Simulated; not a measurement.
# InNSc3BaTiO3, r2SCAN: a self-consistent calculation at fixed positions

Program: an electronic-structure code (development build), plane waves with its own PAW datasets. The cell is a stack of two films. It was generated, and needn't be a real material.

## Input

Lengths are in Å, energies in eV and positions fractional. Keys for the starting density, mixing and convergence are left out.

```yaml
crystal:
  lattice:
    - [4.227911, -0.031541, -0.004614]
    - [-0.026948, 4.269389, 0.074833]
    - [-0.009587, 0.155502, 9.010027]
  atoms:
    - { symbol: In, position: [0.963875, 0.081773, 0.41979], spin: 0.0 }
    - { symbol: "N", position: [0.475971, 0.595779, 0.139439], spin: 0.0 }
    - { symbol: Sc, position: [0.472406, 0.105375, 0.14386], spin: 0.0 }
    - { symbol: Sc, position: [0.45757, 0.599548, 0.415362], spin: 0.0 }
    - { symbol: Sc, position: [0.967846, 0.612036, 0.140722], spin: 0.0 }
    - { symbol: Ba, position: [0.181317, 0.344554, 0.691745], spin: 0.0 }
    - { symbol: Ti, position: [0.682701, 0.842061, 0.891306], spin: 1.0 }
    - { symbol: O, position: [0.681967, 0.84121, 0.685398], spin: 0.0 }
    - { symbol: O, position: [0.167662, 0.815775, 0.889845], spin: 0.0 }
    - { symbol: O, position: [0.666548, 0.303678, 0.888224], spin: 0.0 }
kpoints:
  mp_grid: { grid: [4, 4, 2], shift: [0.5, 0.0, 0.5] }
magnetization:
  spin_polarized: true
scf:
  occupations: { method: cold, width: 0.229 }
hamiltonian:
  pseudopotentials: { kind: paw }
  xc: r2scan
basis:
  ecutwfc: 500
```

## Result

- Free energy: -22601.8699 eV per cell, -2260.1870 eV per atom (its zero depends on the PAW datasets)
- Energy extrapolated to zero smearing: -22601.8661 eV per cell
- Valence electrons: 91
- k-points at the start of the run: 16
- Spin: collinear
- Total spin moment of the cell: about 0.8 μB

Electrons near each atom are the smooth valence density's integral over a sphere (radii in Å: In 1.40, N 1.02, Sc 1.40, Ba 1.40, Ti 1.40, O 0.95). The spheres may overlap, only waves up to 11 Å⁻¹ are summed, and the values aren't ionic charges. The spin moments are the program's own, from other spheres that don't overlap.

| Atom | Electrons | Spin moment, μB |
|---|---|---|
| In 1 | 11.70 | -0.01 |
| N 2 | 4.98 | -0.02 |
| Sc 3 | 9.80 | 0.07 |
| Sc 4 | 9.49 | 0.06 |
| Sc 5 | 9.84 | 0.09 |
| Ba 6 | 7.45 | 0.01 |
| Ti 7 | 11.46 | 0.17 |
| O 8 | 5.64 | 0.01 |
| O 9 | 5.66 | 0.00 |
| O 10 | 5.66 | 0.00 |

Long-wave Fourier components of the smooth valence density, as its integral over the cell times exp(-iG·r), in electrons:

| h k l | d, Å | Re | Im |
|---|---|---|---|
| 0 0 1 | 9.006 | 8.61 | -2.59 |
| 0 0 2 | 4.503 | 0.49 | 7.16 |
| 0 1 0 | 4.267 | 3.83 | 9.72 |
| 1 0 0 | 4.228 | -5.94 | 7.59 |
| 0 1 1 | 3.909 | -2.53 | 11.9 |
| 1 0 -1 | 3.830 | -1.45 | 5.10 |
| 1 0 1 | 3.824 | -12.0 | 5.75 |
| 0 1 -1 | 3.805 | 2.39 | 2.38 |
| 0 1 2 | 3.152 | -0.76 | 8.27 |
| 1 0 -2 | 3.085 | 7.52 | -0.83 |
| 1 0 2 | 3.079 | -4.34 | 2.85 |
| 0 1 -2 | 3.045 | 4.78 | -7.26 |
| 1 -1 0 | 3.024 | 6.46 | 8.55 |
| 0 0 3 | 3.002 | -15.4 | -10.4 |

This state isn't known to be the ground state.
